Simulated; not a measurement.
# In3Tb, PBE +U: a self-consistent calculation at fixed positions

Program: an electronic-structure code (development build), plane waves with its own PAW datasets. The cell is strained, with displaced atoms. It was generated, and needn't be a real material.

## Input

Lengths are in Å, energies in eV and positions fractional. Keys for the starting density, mixing and convergence are left out.

```yaml
crystal:
  lattice:
    - [4.467198, 0.035074, -0.116725]
    - [0.035074, 4.394163, 0.083955]
    - [-0.116725, 0.083955, 4.570277]
  atoms:
    - { symbol: In, position: [0.957551, 0.499215, 0.490106] }
    - { symbol: In, position: [0.538938, 0.01139, 0.54104] }
    - { symbol: In, position: [0.459246, 0.477426, 0.024978] }
    - { symbol: Tb, position: [0.986744, 0.005135, 0.998464], spin: 6.0 }
kpoints:
  mp_grid: { grid: [4, 4, 4], shift: [0.5, 0.5, 0.0] }
magnetization:
  spin_polarized: true
scf:
  occupations: { method: fermi_dirac }
hamiltonian:
  pseudopotentials: { kind: paw }
  xc: pbe
  hubbard:
    projectors: all-electron-ortho-atomic
    sites: [{ species: Tb, l: f, u_eff: 4.76 }]
basis:
  ecutwfc: 420
```

## Result

- Free energy: -26737.8677 eV per cell, -6684.4669 eV per atom (its zero depends on the PAW datasets)
- Energy extrapolated to zero smearing: -26737.8440 eV per cell
- Valence electrons: 58
- k-points at the start of the run: 32
- Spin: collinear
- Total spin moment of the cell: about 6.1 μB

Electrons near each atom are the smooth valence density's integral over a sphere (radii in Å: In 1.40, Tb 1.40). The spheres may overlap, only waves up to 11 Å⁻¹ are summed, and the values aren't ionic charges. The spin moments are the program's own, from other spheres that don't overlap.

| Atom | Electrons | Spin moment, μB |
|---|---|---|
| In 1 | 11.61 | -0.02 |
| In 2 | 11.62 | -0.02 |
| In 3 | 11.60 | -0.01 |
| Tb 4 | 16.88 | 6.04 |

Eigenvalues of the Hubbard occupation matrices (spin up; spin down):

- Tb 4 4f: 1.00 1.00 1.00 1.00 1.00 1.00 1.00; 0.00 0.00 0.00 0.00 0.01 0.01 0.99

Long-wave Fourier components of the smooth valence density, as its integral over the cell times exp(-iG·r), in electrons:

| h k l | d, Å | Re | Im |
|---|---|---|---|
| 0 0 1 | 4.563 | 5.07 | 0.53 |
| 1 0 0 | 4.462 | 5.00 | 3.71 |
| 0 1 0 | 4.391 | 4.82 | -2.61 |
| 1 0 -1 | 3.277 | 4.91 | -3.91 |
| 0 1 1 | 3.226 | 4.46 | 2.99 |
| 1 1 0 | 3.157 | 4.02 | 4.01 |
| 1 0 1 | 3.110 | 3.34 | -5.96 |
| 0 1 -1 | 3.106 | 4.37 | -4.70 |
| 1 -1 0 | 3.103 | 4.17 | 1.59 |
| 1 -1 -1 | 2.645 | 29.9 | 4.77 |
| 1 1 -1 | 2.608 | 28.7 | 4.87 |
| 1 1 1 | 2.585 | 28.0 | 0.77 |
| 1 -1 1 | 2.494 | 27.5 | 0.32 |
| 0 0 2 | 2.282 | 24.7 | -3.67 |

This state isn't known to be the ground state. An open f shell has many self-consistent states, and a run often ends in a higher one.
